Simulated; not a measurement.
# As2I5, HSE06: a self-consistent calculation at fixed positions

Program: an electronic-structure code (development build), plane waves with its own PAW datasets. The cell is a crystal's, with a point defect. It was generated, and needn't be a real material.

## Input

Lengths are in Å, energies in eV and positions fractional. Keys for the starting density, mixing and convergence are left out.

```yaml
crystal:
  lattice:
    - [3.112757, -2.504448, -6.033382]
    - [-0.025404, 4.041696, -6.047595]
    - [5.082899, 6.528263, 0.008573]
  atoms:
    - { symbol: As, position: [0.234826, 0.587585, 0.623023] }
    - { symbol: As, position: [0.792247, 0.392159, 0.412878] }
    - { symbol: I, position: [0.427684, 0.841588, 0.253767] }
    - { symbol: I, position: [0.738862, 0.188521, 0.247904] }
    - { symbol: I, position: [0.038079, 0.516964, 0.212053] }
    - { symbol: I, position: [0.239202, 0.813549, 0.757027] }
    - { symbol: I, position: [0.921913, 0.520648, 0.741894] }
kpoints:
  mp_grid: { grid: [2, 2, 2], shift: [0, 0, 0] }
magnetization:
  spin_polarized: false
scf:
  occupations: { method: gaussian, width: 0.1107 }
hamiltonian:
  pseudopotentials: { kind: paw }
  xc: hse06
basis:
  ecutwfc: 420
```

## Result

The hybrid ran on the mesh above. Its free energy and density were then corrected to a 3×4×3 mesh, by adding the change that a PBE run showed between the two meshes.

- Free energy: -47301.8135 eV per cell, -6757.4019 eV per atom (its zero depends on the PAW datasets)
- Valence electrons: 115
- k-points at the start of the run: 8
- Spin: not polarised

Electrons near each atom are the smooth valence density's integral over a sphere (radii in Å: As 1.40, I 1.40). The spheres may overlap, only waves up to 11 Å⁻¹ are summed, and the values aren't ionic charges.

| Atom | Electrons |
|---|---|
| As 1 | 13.87 |
| As 2 | 13.76 |
| I 3 | 15.06 |
| I 4 | 15.08 |
| I 5 | 15.05 |
| I 6 | 15.15 |
| I 7 | 15.06 |

Long-wave Fourier components of the smooth valence density, as its integral over the cell times exp(-iG·r), in electrons:

| h k l | d, Å | Re | Im |
|---|---|---|---|
| 0 0 1 | 7.125 | -18.1 | -12.5 |
| 0 1 1 | 6.045 | -10.0 | -8.24 |
| 1 1 0 | 6.044 | 8.69 | -13.2 |
| 1 0 0 | 5.998 | 18.7 | -3.40 |
| 1 0 -1 | 5.434 | -28.3 | -15.7 |
| 0 1 0 | 5.428 | -30.6 | 13.9 |
| 1 1 1 | 5.390 | -17.8 | 6.60 |
| 1 1 -1 | 4.092 | -1.92 | 0.01 |
| 0 1 2 | 4.077 | 14.3 | -6.77 |
| 1 0 1 | 4.045 | 23.7 | 8.88 |
| 1 2 1 | 3.637 | -7.55 | -11.2 |
| 1 -1 -1 | 3.630 | -3.68 | -12.9 |
| 2 1 0 | 3.618 | -8.76 | 5.12 |
| 0 0 2 | 3.563 | -50.8 | -6.37 |

This state isn't known to be the ground state.
